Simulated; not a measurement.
# Be3Y, HSE06: a self-consistent calculation at fixed positions

Program: an electronic-structure code (development build), plane waves with its own PAW datasets. The cell is a known structure type with other elements put in, then strained and with its atoms displaced. It was generated, and needn't be a real material.

## Input

Lengths are in Å, energies in eV and positions fractional. Keys for the starting density, mixing and convergence are left out.

```yaml
crystal:
  lattice:
    - [3.737106, -0.001247, -0.00085]
    - [-0.001247, 3.738623, 0.009897]
    - [-0.00085, 0.009897, 3.720374]
  atoms:
    - { symbol: Be, position: [0.01336, 0.504648, 0.511327] }
    - { symbol: Be, position: [0.448131, 0.007454, 0.538408] }
    - { symbol: Be, position: [0.50469, 0.458401, 0.987142] }
    - { symbol: "Y", position: [0.995085, 0.985707, 0.039034] }
kpoints:
  mp_grid: { grid: [3, 3, 3], shift: [0, 0, 0] }
magnetization:
  spin_polarized: false
scf:
  occupations: { method: fermi_dirac }
hamiltonian:
  pseudopotentials: { kind: paw }
  xc: hse06
basis:
  ecutwfc: 420
```

## Result

The hybrid ran on the mesh above. Its free energy and density were then corrected to a 5×5×5 mesh, by adding the change that a PBE run showed between the two meshes.

- Free energy: -4126.9641 eV per cell, -1031.7410 eV per atom (its zero depends on the PAW datasets)
- Valence electrons: 17
- k-points at the start of the run: 14
- Spin: not polarised

Electrons near each atom are the smooth valence density's integral over a sphere (radii in Å: Be 1.31, Y 1.40). The spheres may overlap, only waves up to 11 Å⁻¹ are summed, and the values aren't ionic charges.

| Atom | Electrons |
|---|---|
| Be 1 | 1.88 |
| Be 2 | 1.90 |
| Be 3 | 1.86 |
| Y 4 | 9.31 |

Long-wave Fourier components of the smooth valence density, as its integral over the cell times exp(-iG·r), in electrons:

| h k l | d, Å | Re | Im |
|---|---|---|---|
| 0 1 0 | 3.739 | 5.77 | 0.32 |
| 1 0 0 | 3.737 | 5.81 | -0.18 |
| 0 0 1 | 3.720 | 5.56 | -1.23 |
| 0 1 1 | 2.644 | 4.12 | -0.75 |
| 1 -1 0 | 2.644 | 4.12 | -0.56 |
| 1 1 0 | 2.642 | 4.09 | 0.56 |
| 1 0 -1 | 2.637 | 3.85 | 1.53 |
| 1 0 1 | 2.636 | 4.00 | -0.84 |
| 0 1 -1 | 2.630 | 3.85 | 1.26 |
| 1 -1 -1 | 2.159 | 3.37 | 0.65 |
| 1 1 1 | 2.158 | 3.38 | -0.36 |
| 1 -1 1 | 2.151 | 3.28 | -0.98 |
| 1 1 -1 | 2.151 | 3.19 | 1.27 |
| 0 2 0 | 1.869 | 2.38 | 0.43 |

This state isn't known to be the ground state.
